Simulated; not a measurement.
# SeCo2B2, PBE: a self-consistent calculation at fixed positions

Program: an electronic-structure code (development build), plane waves with its own PAW datasets. The cell is a known structure type with other elements put in, then strained and with its atoms displaced. It was generated, and needn't be a real material.

## Input

Lengths are in Å, energies in eV and positions fractional. Keys for the starting density, mixing and convergence are left out.

```yaml
crystal:
  lattice:
    - [-0.008129, 3.505784, -0.000258]
    - [3.531236, -0.008129, -0.005948]
    - [1.769503, 1.749172, -4.690066]
  atoms:
    - { symbol: Se, position: [0.999583, 0.010682, 0.984791] }
    - { symbol: Co, position: [0.843901, 0.270956, 0.467594] }
    - { symbol: Co, position: [0.211244, 0.696746, 0.546587] }
    - { symbol: B, position: [0.346784, 0.344529, 0.255147] }
    - { symbol: B, position: [0.633674, 0.635077, 0.777361] }
kpoints:
  mp_grid: { grid: [6, 5, 4], shift: [0.5, 0.0, 0.0] }
magnetization:
  spin_polarized: false
scf:
  occupations: { method: fermi_dirac }
  lower_state_search: "off"
hamiltonian:
  pseudopotentials: { kind: paw }
  xc: pbe
basis:
  ecutwfc: 420
```

## Result

- Free energy: -16029.6735 eV per cell, -3205.9347 eV per atom (its zero depends on the PAW datasets)
- Energy extrapolated to zero smearing: -16029.6017 eV per cell
- Valence electrons: 56
- k-points at the start of the run: 60
- Spin: not polarised

Electrons near each atom are the smooth valence density's integral over a sphere (radii in Å: Se 1.40, Co 1.39, B 1.15). The spheres may overlap, only waves up to 11 Å⁻¹ are summed, and the values aren't ionic charges.

| Atom | Electrons |
|---|---|
| Se 1 | 14.80 |
| Co 2 | 17.35 |
| Co 3 | 17.22 |
| B 4 | 3.04 |
| B 5 | 2.68 |

Long-wave Fourier components of the smooth valence density, as its integral over the cell times exp(-iG·r), in electrons:

| h k l | d, Å | Re | Im |
|---|---|---|---|
| 0 0 1 | 4.687 | -15.2 | 2.50 |
| 0 1 1 | 3.308 | 8.46 | 0.41 |
| 0 1 0 | 3.301 | 3.45 | -1.51 |
| 1 0 1 | 3.284 | 4.44 | 2.18 |
| 1 0 0 | 3.284 | 20.1 | -1.97 |
| 1 -1 0 | 2.494 | -10.1 | 6.75 |
| 1 1 1 | 2.482 | -9.47 | 2.78 |
| 0 1 2 | 2.344 | 15.5 | 1.08 |
| 0 0 2 | 2.344 | 26.3 | 0.35 |
| 0 1 -1 | 2.336 | 20.0 | 0.21 |
| 1 0 2 | 2.333 | 8.00 | 2.10 |
| 1 0 -1 | 2.332 | -3.20 | 1.11 |
| 1 -1 -1 | 2.204 | 26.7 | -4.51 |
| 1 -1 1 | 2.199 | 28.0 | -5.14 |

This state isn't known to be the ground state.
